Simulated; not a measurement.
# Y2C2As2, r2SCAN: a self-consistent calculation at fixed positions

Program: an electronic-structure code (development build), plane waves with its own PAW datasets. The cell is a known structure type with other elements put in, at an estimated volume. It was generated, and needn't be a real material.

## Input

Lengths are in Å, energies in eV and positions fractional. Keys for the starting density, mixing and convergence are left out.

```yaml
crystal:
  lattice:
    - [0.0, 3.458894, 0.0]
    - [3.209274, -1.729447, 0.0]
    - [0.48429, 0.0, -9.302976]
  atoms:
    - { symbol: "Y", position: [0.147, 0.294, 0.864] }
    - { symbol: "Y", position: [0.853, 0.706, 0.136] }
    - { symbol: C, position: [0.42366, 0.84732, 0.9694] }
    - { symbol: C, position: [0.57634, 0.15268, 0.0306] }
    - { symbol: As, position: [0.1707, 0.3414, 0.3324] }
    - { symbol: As, position: [0.8293, 0.6586, 0.6676] }
kpoints:
  mp_grid: { grid: [6, 6, 2], shift: [0.0, 0.5, 0.0] }
magnetization:
  spin_polarized: false
scf:
  occupations: { method: fermi_dirac }
  lower_state_search: "off"
hamiltonian:
  pseudopotentials: { kind: paw }
  xc: r2scan
basis:
  ecutwfc: 500
```

## Result

- Free energy: -17949.3468 eV per cell, -2991.5578 eV per atom (its zero depends on the PAW datasets)
- Energy extrapolated to zero smearing: -17949.2826 eV per cell
- Valence electrons: 60
- k-points at the start of the run: 24
- Spin: not polarised

Electrons near each atom are the smooth valence density's integral over a sphere (radii in Å: Y 1.40, C 1.06, As 1.40). The spheres may overlap, only waves up to 11 Å⁻¹ are summed, and the values aren't ionic charges.

| Atom | Electrons |
|---|---|
| Y 1 | 9.50 |
| Y 2 | 9.50 |
| C 3 | 4.93 |
| C 4 | 4.93 |
| As 5 | 13.90 |
| As 6 | 13.90 |

Long-wave Fourier components of the smooth valence density, as its integral over the cell times exp(-iG·r), in electrons:

| h k l | d, Å | Re | Im |
|---|---|---|---|
| 0 0 1 | 9.303 | 6.41 | 0.00 |
| 0 0 2 | 4.652 | -8.79 | 0.00 |
| 0 1 0 | 3.205 | -11.7 | 0.00 |
| 0 0 3 | 3.101 | 15.3 | 0.00 |
| 0 1 1 | 3.080 | -1.70 | 0.00 |
| 1 0 0 | 3.044 | 11.8 | 0.00 |
| 1 -1 0 | 3.044 | 11.8 | 0.00 |
| 0 1 -1 | 2.983 | 13.8 | 0.00 |
| 1 0 1 | 2.914 | -13.1 | 0.00 |
| 1 -1 -1 | 2.914 | -13.1 | 0.00 |
| 1 0 -1 | 2.872 | 3.71 | 0.00 |
| 1 -1 1 | 2.872 | 3.71 | 0.00 |
| 0 1 2 | 2.706 | 28.7 | 0.00 |
| 0 1 -2 | 2.577 | -12.4 | 0.00 |

This state isn't known to be the ground state.
